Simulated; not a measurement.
# Sm2Sn2Al8, r2SCAN: a self-consistent calculation at fixed positions

Program: an electronic-structure code (development build), plane waves with its own PAW datasets. The cell is a known structure type with other elements put in, then strained and with its atoms displaced. It was generated, and needn't be a real material.

## Input

Lengths are in Å, energies in eV and positions fractional. Keys for the starting density, mixing and convergence are left out.

```yaml
crystal:
  lattice:
    - [4.190185, -0.024013, -0.026096]
    - [2.140781, -7.946983, -0.084938]
    - [0.042126, -0.060993, -6.821716]
  atoms:
    - { symbol: Sm, position: [0.374034, 0.230706, 0.748526] }
    - { symbol: Sm, position: [0.619776, 0.767574, 0.25055] }
    - { symbol: Sn, position: [0.736475, 0.54721, 0.738554] }
    - { symbol: Sn, position: [0.284966, 0.454145, 0.242472] }
    - { symbol: Al, position: [0.195009, 0.615901, 0.947109] }
    - { symbol: Al, position: [0.78699, 0.377111, 0.449868] }
    - { symbol: Al, position: [0.8103, 0.382749, 0.060244] }
    - { symbol: Al, position: [0.197845, 0.614507, 0.545998] }
    - { symbol: Al, position: [0.570522, 0.845126, 0.747768] }
    - { symbol: Al, position: [0.420307, 0.158552, 0.261664] }
    - { symbol: Al, position: [0.996263, 0.004916, 0.000597] }
    - { symbol: Al, position: [0.020649, 0.995832, 0.495683] }
kpoints:
  mp_grid: { grid: [5, 3, 3], shift: [0.5, 0.0, 0.0] }
magnetization:
  spin_polarized: false
scf:
  occupations: { method: fermi_dirac }
  lower_state_search: standard
hamiltonian:
  pseudopotentials: { kind: paw }
  xc: r2scan
basis:
  ecutwfc: 500
```

## Result

- Free energy: -32902.6980 eV per cell, -2741.8915 eV per atom (its zero depends on the PAW datasets)
- Energy extrapolated to zero smearing: -32902.5236 eV per cell
- Valence electrons: 84
- k-points at the start of the run: 23
- Spin: not polarised

Electrons near each atom are the smooth valence density's integral over a sphere (radii in Å: Sm 1.40, Sn 1.40, Al 1.40). The spheres may overlap, only waves up to 11 Å⁻¹ are summed, and the values aren't ionic charges.

| Atom | Electrons |
|---|---|
| Sm 1 | 13.79 |
| Sm 2 | 13.79 |
| Sn 3 | 12.98 |
| Sn 4 | 13.06 |
| Al 5 | 2.48 |
| Al 6 | 2.51 |
| Al 7 | 2.48 |
| Al 8 | 2.51 |
| Al 9 | 2.16 |
| Al 10 | 2.19 |
| Al 11 | 1.86 |
| Al 12 | 1.90 |

Long-wave Fourier components of the smooth valence density, as its integral over the cell times exp(-iG·r), in electrons:

| h k l | d, Å | Re | Im |
|---|---|---|---|
| 0 1 0 | 7.934 | -20.7 | -0.03 |
| 0 0 1 | 6.821 | -0.76 | -0.24 |
| 0 1 1 | 5.218 | 14.3 | -0.02 |
| 0 1 -1 | 5.127 | -13.9 | -0.49 |
| 1 1 0 | 4.062 | -17.6 | -0.34 |
| 1 0 0 | 4.040 | -17.0 | -0.29 |
| 0 2 0 | 3.967 | -2.56 | -0.35 |
| 1 1 1 | 3.516 | 5.59 | -0.65 |
| 1 0 1 | 3.487 | -3.75 | 0.52 |
| 1 1 -1 | 3.465 | -5.36 | 2.73 |
| 1 0 -1 | 3.465 | 4.27 | -2.35 |
| 0 2 1 | 3.456 | 14.1 | 0.54 |
| 0 0 2 | 3.410 | -34.8 | -2.17 |
| 0 2 -1 | 3.403 | -14.0 | 0.55 |

This state isn't known to be the ground state.
